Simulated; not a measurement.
# K5Ga2F12, r2SCAN: a self-consistent calculation at fixed positions

Program: an electronic-structure code (development build), plane waves with its own PAW datasets. The cell is a crystal's, with a point defect. It was generated, and needn't be a real material.

## Input

Lengths are in Å, energies in eV and positions fractional. Keys for the starting density, mixing and convergence are left out.

```yaml
crystal:
  lattice:
    - [-4.417002, -0.019098, 4.453649]
    - [4.397691, -0.006541, 4.434339]
    - [0.012557, 8.809094, -0.025639]
  atoms:
    - { symbol: K, position: [0.013396, 0.496703, 0.255541] }
    - { symbol: K, position: [0.50014, 0.998012, 0.754698] }
    - { symbol: K, position: [0.493517, 0.004249, 0.252551] }
    - { symbol: K, position: [0.975037, 0.96804, 0.010348] }
    - { symbol: K, position: [0.5286, 0.461416, 0.499648] }
    - { symbol: Ga, position: [0.979447, 0.001031, 0.506929] }
    - { symbol: Ga, position: [0.4958, 0.503714, 0.011043] }
    - { symbol: F, position: [0.200754, 0.785428, 0.511841] }
    - { symbol: F, position: [0.728988, 0.295776, 0.005542] }
    - { symbol: F, position: [0.992773, 0.003607, 0.281946] }
    - { symbol: F, position: [0.458249, 0.482787, 0.778898] }
    - { symbol: F, position: [0.312643, 0.71203, 0.003116] }
    - { symbol: F, position: [0.801894, 0.170421, 0.507262] }
    - { symbol: F, position: [0.000258, 0.998688, 0.699374] }
    - { symbol: F, position: [0.500894, 0.509236, 0.215618] }
    - { symbol: F, position: [0.287446, 0.269255, 0.993539] }
    - { symbol: F, position: [0.826778, 0.807827, 0.516046] }
    - { symbol: F, position: [0.199829, 0.198834, 0.516871] }
    - { symbol: F, position: [0.73604, 0.730652, 0.989147] }
kpoints:
  mp_grid: { grid: [3, 3, 2], shift: [0.5, 0.5, 0.0] }
magnetization:
  spin_polarized: false
scf:
  occupations: { method: fermi_dirac }
  lower_state_search: "off"
hamiltonian:
  pseudopotentials: { kind: paw }
  xc: r2scan
basis:
  ecutwfc: 500
```

## Result

- Free energy: -25023.5901 eV per cell, -1317.0311 eV per atom (its zero depends on the PAW datasets)
- Energy extrapolated to zero smearing: -25023.4124 eV per cell
- Valence electrons: 155
- k-points at the start of the run: 10
- Spin: not polarised

Electrons near each atom are the smooth valence density's integral over a sphere (radii in Å: K 1.40, Ga 1.40, F 0.96). The spheres may overlap, only waves up to 11 Å⁻¹ are summed, and the values aren't ionic charges.

| Atom | Electrons |
|---|---|
| K 1 | 7.77 |
| K 2 | 7.77 |
| K 3 | 7.77 |
| K 4 | 8.01 |
| K 5 | 7.86 |
| Ga 6 | 16.66 |
| Ga 7 | 13.27 |
| F 8 | 6.68 |
| F 9 | 6.71 |
| F 10 | 6.73 |
| F 11 | 6.65 |
| F 12 | 6.80 |
| F 13 | 6.99 |
| F 14 | 6.78 |
| F 15 | 6.78 |
| F 16 | 6.69 |
| F 17 | 6.95 |
| F 18 | 6.72 |
| F 19 | 6.73 |

Long-wave Fourier components of the smooth valence density, as its integral over the cell times exp(-iG·r), in electrons:

| h k l | d, Å | Re | Im |
|---|---|---|---|
| 0 0 1 | 8.809 | -0.83 | -6.34 |
| 1 0 0 | 6.272 | -3.35 | 1.45 |
| 0 1 0 | 6.245 | 11.7 | -0.17 |
| 1 0 -1 | 5.124 | -30.0 | 4.36 |
| 0 1 -1 | 5.100 | -27.7 | -5.22 |
| 1 0 1 | 5.095 | -27.3 | -6.47 |
| 0 1 1 | 5.090 | -27.5 | 11.0 |
| 1 1 0 | 4.444 | 42.7 | 7.94 |
| 1 -1 0 | 4.407 | 43.8 | 1.87 |
| 0 0 2 | 4.404 | 42.1 | -7.27 |
| 1 1 -1 | 3.977 | -1.60 | -6.40 |
| 1 1 1 | 3.958 | -6.11 | 0.79 |
| 1 -1 -1 | 3.946 | -1.17 | -5.62 |
| 1 -1 1 | 3.937 | -1.01 | 7.86 |

This state isn't known to be the ground state.
